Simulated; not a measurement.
# Ce4Sb2, PBE: a self-consistent calculation at fixed positions

Program: an electronic-structure code (development build), plane waves with its own PAW datasets. The cell matches entry 8100588 of the Crystallography Open Database, at 1.004 times its volume per atom.

## Input

Lengths are in Å, energies in eV and positions fractional. Keys for the starting density, mixing and convergence are left out.

```yaml
crystal:
  lattice:
    - [0.0, 4.544642, 0.0]
    - [4.544642, 0.0, 0.0]
    - [2.272321, 2.272321, -8.943572]
  atoms:
    - { symbol: Ce, position: [0.5, 0.0, 0.0] }
    - { symbol: Ce, position: [0.0, 0.5, 0.0] }
    - { symbol: Ce, position: [0.17903, 0.17903, 0.64194] }
    - { symbol: Ce, position: [0.82097, 0.82097, 0.35806] }
    - { symbol: Sb, position: [0.36247, 0.36247, 0.27506] }
    - { symbol: Sb, position: [0.63753, 0.63753, 0.72494] }
kpoints:
  mp_grid: { grid: [4, 4, 2], shift: [0.5, 0.5, 0.5] }
magnetization:
  spin_polarized: false
scf:
  occupations: { method: fermi_dirac }
  lower_state_search: "off"
hamiltonian:
  pseudopotentials: { kind: paw }
  xc: pbe
basis:
  ecutwfc: 420
```

## Result

- Free energy: -39276.1133 eV per cell, -6546.0189 eV per atom (its zero depends on the PAW datasets)
- Energy extrapolated to zero smearing: -39275.6645 eV per cell
- Valence electrons: 78
- k-points at the start of the run: 10
- Spin: not polarised

Electrons near each atom are the smooth valence density's integral over a sphere (radii in Å: Ce 1.40, Sb 1.40). The spheres may overlap, only waves up to 11 Å⁻¹ are summed, and the values aren't ionic charges.

| Atom | Electrons |
|---|---|
| Ce 1 | 9.47 |
| Ce 2 | 9.47 |
| Ce 3 | 9.27 |
| Ce 4 | 9.27 |
| Sb 5 | 13.23 |
| Sb 6 | 13.23 |

Long-wave Fourier components of the smooth valence density, as its integral over the cell times exp(-iG·r), in electrons:

| h k l | d, Å | Re | Im |
|---|---|---|---|
| 0 0 1 | 8.944 | 3.58 | 0.00 |
| 0 0 2 | 4.472 | -10.0 | 0.00 |
| 0 1 0 | 4.405 | -8.50 | 0.00 |
| 0 1 1 | 4.405 | -8.50 | 0.00 |
| 1 0 0 | 4.405 | -8.50 | 0.00 |
| 1 0 1 | 4.405 | -8.50 | 0.00 |
| 0 1 2 | 3.614 | 5.93 | 0.00 |
| 0 1 -1 | 3.614 | 5.93 | 0.00 |
| 1 0 2 | 3.614 | 5.93 | 0.00 |
| 1 0 -1 | 3.614 | 5.93 | 0.00 |
| 1 1 1 | 3.213 | 18.8 | 0.00 |
| 1 -1 0 | 3.213 | 18.8 | 0.00 |
| 1 1 0 | 3.024 | -17.7 | 0.00 |
| 1 1 2 | 3.024 | -17.7 | 0.00 |

This state isn't known to be the ground state.
